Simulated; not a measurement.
# Pd2F4, PBEsol +U with spin-orbit coupling: a self-consistent calculation at fixed positions

Program: an electronic-structure code (development build), plane waves with its own PAW datasets. The cell matches entry 2310524 of the Crystallography Open Database, at 1.041 times its volume per atom.

## Input

Lengths are in Å, energies in eV and positions fractional. Keys for the starting density, mixing and convergence are left out.

```yaml
crystal:
  lattice:
    - [5.023246, 0.0, 0.0]
    - [0.0, 5.023246, 0.0]
    - [0.0, 0.0, 3.434984]
  atoms:
    - { symbol: Pd, position: [0.0, 0.0, 0.0], spin: 1, spin_axis: [1.0, 0.0, 0.0] }
    - { symbol: Pd, position: [0.5, 0.5, 0.5], spin: 1, spin_axis: [1.0, 0.0, 0.0] }
    - { symbol: F, position: [0.31, 0.31, 0.0] }
    - { symbol: F, position: [0.19, 0.81, 0.5] }
    - { symbol: F, position: [0.69, 0.69, 0.0] }
    - { symbol: F, position: [0.81, 0.19, 0.5] }
kpoints:
  mp_grid: { grid: [4, 4, 5], shift: [0.5, 0.5, 0.0] }
magnetization:
  noncollinear: true
  spin_orbit: true
scf:
  occupations: { method: fermi_dirac, width: 0.0164 }
hamiltonian:
  pseudopotentials: { kind: paw_fr }
  xc: pbesol
  hubbard:
    projectors: all-electron-ortho-atomic
    sites: [{ species: Pd, l: d, u_eff: 2.11 }]
basis:
  ecutwfc: 420
```

## Result

- Free energy: -17012.9249 eV per cell, -2835.4875 eV per atom (its zero depends on the PAW datasets)
- Energy extrapolated to zero smearing: -17012.9249 eV per cell
- Valence electrons: 64
- k-points at the start of the run: 12
- Spin: spinor wavefunctions
- Total spin moment of the cell: about (0.0, 0.0, 0.0) μB

Electrons near each atom are the smooth valence density's integral over a sphere (radii in Å: Pd 1.40, F 0.96). The spheres may overlap, only waves up to 11 Å⁻¹ are summed, and the values aren't ionic charges. The spin moments are the program's own, under a smooth weight round each atom that overlaps its neighbours', so an atom can show some of a neighbour's spin and they needn't add up to the total.

| Atom | Electrons | Spin moment (x, y, z), μB |
|---|---|---|
| Pd 1 | 16.88 | 0.00, 1.26, 0.00 |
| Pd 2 | 16.88 | 0.00, -1.26, 0.00 |
| F 3 | 6.65 | 0.00, -0.11, 0.00 |
| F 4 | 6.65 | 0.00, 0.11, 0.00 |
| F 5 | 6.65 | 0.00, -0.11, 0.00 |
| F 6 | 6.65 | 0.00, 0.11, 0.00 |

Eigenvalues of the Hubbard occupation matrices (spin and orbital together):

- Pd 1 4d: 0.27 0.28 0.97 0.98 0.99 0.99 0.99 0.99 0.99 0.99
- Pd 2 4d: 0.27 0.28 0.97 0.98 0.99 0.99 0.99 0.99 0.99 0.99

Long-wave Fourier components of the smooth valence density, as its integral over the cell times exp(-iG·r), in electrons:

| h k l | d, Å | Re | Im |
|---|---|---|---|
| 1 1 0 | 3.552 | 28.8 | 0.00 |
| 1 -1 0 | 3.552 | 28.8 | 0.00 |
| 0 1 1 | 2.835 | 14.3 | 0.00 |
| 0 1 -1 | 2.835 | 14.3 | 0.00 |
| 1 0 1 | 2.835 | 14.3 | 0.00 |
| 1 0 -1 | 2.835 | 14.3 | 0.00 |
| 0 2 0 | 2.512 | 5.58 | 0.00 |
| 2 0 0 | 2.512 | 5.58 | 0.00 |
| 1 1 1 | 2.469 | -16.6 | 0.00 |
| 1 1 -1 | 2.469 | -16.6 | 0.00 |
| 1 -1 1 | 2.469 | 16.6 | 0.00 |
| 1 -1 -1 | 2.469 | 16.6 | 0.00 |
| 1 2 0 | 2.247 | 11.3 | 0.00 |
| 1 -2 0 | 2.247 | -11.3 | 0.00 |

This state isn't known to be the ground state.
